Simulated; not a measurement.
# S8Ge2Cd4Ga2, PBE: a self-consistent calculation at fixed positions

Program: an electronic-structure code (development build), plane waves with its own PAW datasets. The cell is a crystal's, with a point defect. It was generated, and needn't be a real material.

## Input

Lengths are in Å, energies in eV and positions fractional. Keys for the starting density, mixing and convergence are left out.

```yaml
crystal:
  lattice:
    - [8.440931, -0.091542, 0.085954]
    - [-0.078045, 7.048848, 0.068358]
    - [0.069711, 0.065029, 6.715836]
  atoms:
    - { symbol: S, position: [0.020542, 0.365566, 0.533249] }
    - { symbol: Ge, position: [0.487046, 0.650654, 0.070206] }
    - { symbol: Cd, position: [0.263022, 0.81713, 0.501776] }
    - { symbol: Cd, position: [0.229153, 0.167559, 0.990491] }
    - { symbol: Cd, position: [0.741201, 0.856592, 0.496648] }
    - { symbol: Cd, position: [0.747382, 0.162068, 0.027455] }
    - { symbol: Ga, position: [0.482703, 0.306542, 0.530252] }
    - { symbol: Ga, position: [0.005672, 0.623757, 0.977952] }
    - { symbol: S, position: [0.253364, 0.156277, 0.367046] }
    - { symbol: Ge, position: [0.240061, 0.798376, 0.907741] }
    - { symbol: S, position: [0.77257, 0.121044, 0.429963] }
    - { symbol: S, position: [0.78359, 0.839834, 0.88638] }
    - { symbol: S, position: [0.020097, 0.718284, 0.365842] }
    - { symbol: S, position: [0.489851, 0.283452, 0.847153] }
    - { symbol: S, position: [0.508212, 0.647327, 0.380933] }
    - { symbol: S, position: [0.999163, 0.357216, 0.862882] }
kpoints:
  mp_grid: { grid: [2, 3, 3], shift: [0.0, 0.5, 0.5] }
magnetization:
  spin_polarized: false
scf:
  occupations: { method: fermi_dirac }
hamiltonian:
  pseudopotentials: { kind: paw }
  xc: pbe
total_charge: 2
basis:
  ecutwfc: 420
```

## Result

- Free energy: -56401.0279 eV per cell, -3525.0642 eV per atom (its zero depends on the PAW datasets)
- Energy extrapolated to zero smearing: -56400.9144 eV per cell
- Valence electrons: 180
- k-points at the start of the run: 10
- Spin: not polarised

Electrons near each atom are the smooth valence density's integral over a sphere (radii in Å: S 1.32, Ge 1.40, Cd 1.40, Ga 1.40). The spheres may overlap, only waves up to 11 Å⁻¹ are summed, and the values aren't ionic charges.

| Atom | Electrons |
|---|---|
| S 1 | 4.96 |
| Ge 2 | 12.76 |
| Cd 3 | 18.79 |
| Cd 4 | 18.75 |
| Cd 5 | 19.22 |
| Cd 6 | 18.58 |
| Ga 7 | 11.89 |
| Ga 8 | 12.23 |
| S 9 | 5.17 |
| Ge 10 | 12.85 |
| S 11 | 5.77 |
| S 12 | 5.17 |
| S 13 | 5.14 |
| S 14 | 5.35 |
| S 15 | 5.45 |
| S 16 | 5.51 |

Long-wave Fourier components of the smooth valence density, as its integral over the cell times exp(-iG·r), in electrons:

| h k l | d, Å | Re | Im |
|---|---|---|---|
| 1 0 0 | 8.438 | -5.50 | -12.0 |
| 0 1 0 | 7.047 | 19.1 | 12.3 |
| 0 0 1 | 6.714 | 11.9 | 2.49 |
| 1 -1 0 | 5.469 | -7.97 | 1.04 |
| 1 1 0 | 5.351 | 9.60 | 10.0 |
| 1 0 1 | 5.308 | 19.3 | -1.56 |
| 1 0 -1 | 5.201 | 5.83 | -13.1 |
| 0 1 1 | 4.909 | -4.12 | -21.1 |
| 0 1 -1 | 4.814 | -10.3 | -19.5 |
| 1 -1 -1 | 4.244 | -17.8 | 7.54 |
| 1 1 1 | 4.243 | -1.58 | -15.5 |
| 1 -1 1 | 4.236 | 0.83 | -6.09 |
| 2 0 0 | 4.219 | -35.1 | -0.83 |
| 1 1 -1 | 4.128 | 7.82 | -7.13 |

This state isn't known to be the ground state.
